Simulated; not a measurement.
# F7Bi3Cu2, PBE +U: a self-consistent calculation at fixed positions

Program: an electronic-structure code (development build), plane waves with its own PAW datasets. The cell is a slab in vacuum. It was generated, and needn't be a real material.

## Input

Lengths are in Å, energies in eV and positions fractional. Keys for the starting density, mixing and convergence are left out.

```yaml
crystal:
  lattice:
    - [10.59966, 0.0, 0.0]
    - [0.76692, 4.010936, 0.0]
    - [0.0, 0.0, 20.63589446]
  atoms:
    - { symbol: F, position: [0.682349, 0.154251, 0.56290002] }
    - { symbol: F, position: [0.413217, 0.790112, 0.49033287] }
    - { symbol: Bi, position: [0.433426, 0.282567, 0.58809636] }
    - { symbol: Bi, position: [0.659092, 0.668765, 0.46424884] }
    - { symbol: Bi, position: [0.008664, 0.493961, 0.42952246] }
    - { symbol: F, position: [0.829178, 0.087184, 0.44823215] }
    - { symbol: F, position: [0.867263, 0.558892, 0.54455894] }
    - { symbol: F, position: [0.190488, 0.904205, 0.41190364] }
    - { symbol: F, position: [0.228663, 0.382863, 0.50711936] }
    - { symbol: F, position: [0.049199, 0.982477, 0.52593521] }
    - { symbol: Cu, position: [0.863199, 0.077687, 0.54350063], spin: 1.0 }
    - { symbol: Cu, position: [0.232136, 0.875834, 0.50952255], spin: 1.0 }
kpoints:
  mp_grid: { grid: [2, 5, 1], shift: [0.0, 0.5, 0.0] }
magnetization:
  spin_polarized: true
scf:
  occupations: { method: fermi_dirac }
  lower_state_search: "off"
hamiltonian:
  pseudopotentials: { kind: paw }
  xc: pbe
  hubbard:
    projectors: all-electron-ortho-atomic
    sites:
      - { l: d, u: 3.04, j: 0.73, site: 10 }
      - { l: d, u: 3.04, j: 0.73, site: 11 }
efield:
  axis: 3
  dipole_correction: true
basis:
  ecutwfc: 420
```

## Result

- Free energy: -56090.3909 eV per cell, -4674.1992 eV per atom (its zero depends on the PAW datasets)
- Energy extrapolated to zero smearing: -56090.2546 eV per cell
- Valence electrons: 132
- k-points at the start of the run: 6
- Spin: collinear
- Total spin moment of the cell: about 1.9 μB

Electrons near each atom are the smooth valence density's integral over a sphere (radii in Å: F 0.96, Bi 1.40, Cu 1.40). The spheres may overlap, only waves up to 11 Å⁻¹ are summed, and the values aren't ionic charges. The spin moments are the program's own, from other spheres that don't overlap.

| Atom | Electrons | Spin moment, μB |
|---|---|---|
| F 1 | 6.65 | 0.04 |
| F 2 | 6.65 | 0.03 |
| Bi 3 | 12.49 | -0.08 |
| Bi 4 | 12.46 | 0.14 |
| Bi 5 | 12.39 | 0.23 |
| F 6 | 6.65 | 0.02 |
| F 7 | 6.67 | 0.08 |
| F 8 | 6.61 | 0.01 |
| F 9 | 6.67 | 0.06 |
| F 10 | 6.69 | 0.07 |
| Cu 11 | 18.85 | 0.38 |
| Cu 12 | 18.80 | 0.40 |

Long-wave Fourier components of the smooth valence density, as its integral over the cell times exp(-iG·r), in electrons:

| h k l | d, Å | Re | Im |
|---|---|---|---|
| 0 0 1 | 20.636 | -124 | 4.11 |
| 1 0 0 | 10.411 | 16.9 | -0.62 |
| 0 0 2 | 10.318 | 101 | -7.67 |
| 1 0 1 | 9.295 | -18.9 | -7.58 |
| 1 0 -1 | 9.295 | -14.1 | 8.62 |
| 1 0 2 | 7.329 | 19.7 | 11.5 |
| 1 0 -2 | 7.329 | 10.9 | -12.8 |
| 0 0 3 | 6.879 | -71.0 | 10.5 |
| 1 0 3 | 5.739 | -18.1 | -8.01 |
| 1 0 -3 | 5.739 | -7.35 | 12.1 |
| 2 0 0 | 5.205 | -16.1 | 12.9 |
| 0 0 4 | 5.159 | 40.7 | -12.7 |
| 2 0 1 | 5.047 | 5.89 | -11.0 |
| 2 0 -1 | 5.047 | 27.9 | -12.8 |

This state isn't known to be the ground state.
